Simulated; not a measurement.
# Fe4Ge4, a composed functional: a self-consistent calculation at fixed positions

Program: an electronic-structure code (development build), plane waves with its own PAW datasets. The cell is a known structure type with other elements put in, at an estimated volume. It was generated, and needn't be a real material.

## Input

Lengths are in Å, energies in eV and positions fractional. Keys for the starting density, mixing and convergence are left out.

```yaml
crystal:
  lattice:
    - [5.92811098, 0.0, 0.0]
    - [0.0, 5.48944542, 0.0]
    - [0.0, 0.0, 3.49708603]
  atoms:
    - { symbol: Fe, position: [0.19, 0.005, 0.25] }
    - { symbol: Fe, position: [0.81, 0.995, 0.75] }
    - { symbol: Fe, position: [0.69, 0.495, 0.75] }
    - { symbol: Fe, position: [0.31, 0.505, 0.25] }
    - { symbol: Ge, position: [0.583, 0.188, 0.25] }
    - { symbol: Ge, position: [0.417, 0.812, 0.75] }
    - { symbol: Ge, position: [0.083, 0.312, 0.75] }
    - { symbol: Ge, position: [0.917, 0.688, 0.25] }
kpoints:
  mp_grid: { grid: [3, 4, 5], shift: [0.0, 0.5, 0.0] }
magnetization:
  spin_polarized: false
scf:
  occupations: { method: fermi_dirac, width: 0.0689 }
  lower_state_search: "off"
hamiltonian:
  pseudopotentials: { kind: paw }
  xc: { exchange: rpw86, correlation: none }
basis:
  ecutwfc: 420
```

## Result

- Free energy: -35023.4990 eV per cell, -4377.9374 eV per atom (its zero depends on the PAW datasets)
- Energy extrapolated to zero smearing: -35023.3784 eV per cell
- Valence electrons: 120
- k-points at the start of the run: 12
- Spin: not polarised

Electrons near each atom are the smooth valence density's integral over a sphere (radii in Å: Fe 1.40, Ge 1.40). The spheres may overlap, only waves up to 11 Å⁻¹ are summed, and the values aren't ionic charges.

| Atom | Electrons |
|---|---|
| Fe 1 | 15.94 |
| Fe 2 | 15.94 |
| Fe 3 | 15.94 |
| Fe 4 | 15.94 |
| Ge 5 | 13.21 |
| Ge 6 | 13.21 |
| Ge 7 | 13.21 |
| Ge 8 | 13.21 |

Long-wave Fourier components of the smooth valence density, as its integral over the cell times exp(-iG·r), in electrons:

| h k l | d, Å | Re | Im |
|---|---|---|---|
| 1 1 0 | 4.028 | 4.68 | 0.00 |
| 1 -1 0 | 4.028 | 4.68 | 0.00 |
| 1 0 1 | 3.012 | -23.5 | 0.00 |
| 1 0 -1 | 3.012 | 23.5 | 0.00 |
| 2 0 0 | 2.964 | -14.0 | 0.00 |
| 0 2 0 | 2.745 | 17.2 | 0.00 |
| 1 1 1 | 2.641 | 28.3 | 0.00 |
| 1 1 -1 | 2.641 | -28.3 | 0.00 |
| 1 -1 1 | 2.641 | -28.3 | 0.00 |
| 1 -1 -1 | 2.641 | 28.3 | 0.00 |
| 2 1 0 | 2.608 | -29.3 | 0.00 |
| 2 -1 0 | 2.608 | 29.3 | 0.00 |
| 1 2 0 | 2.491 | 9.82 | 0.00 |
| 1 -2 0 | 2.491 | -9.82 | 0.00 |

This state isn't known to be the ground state.
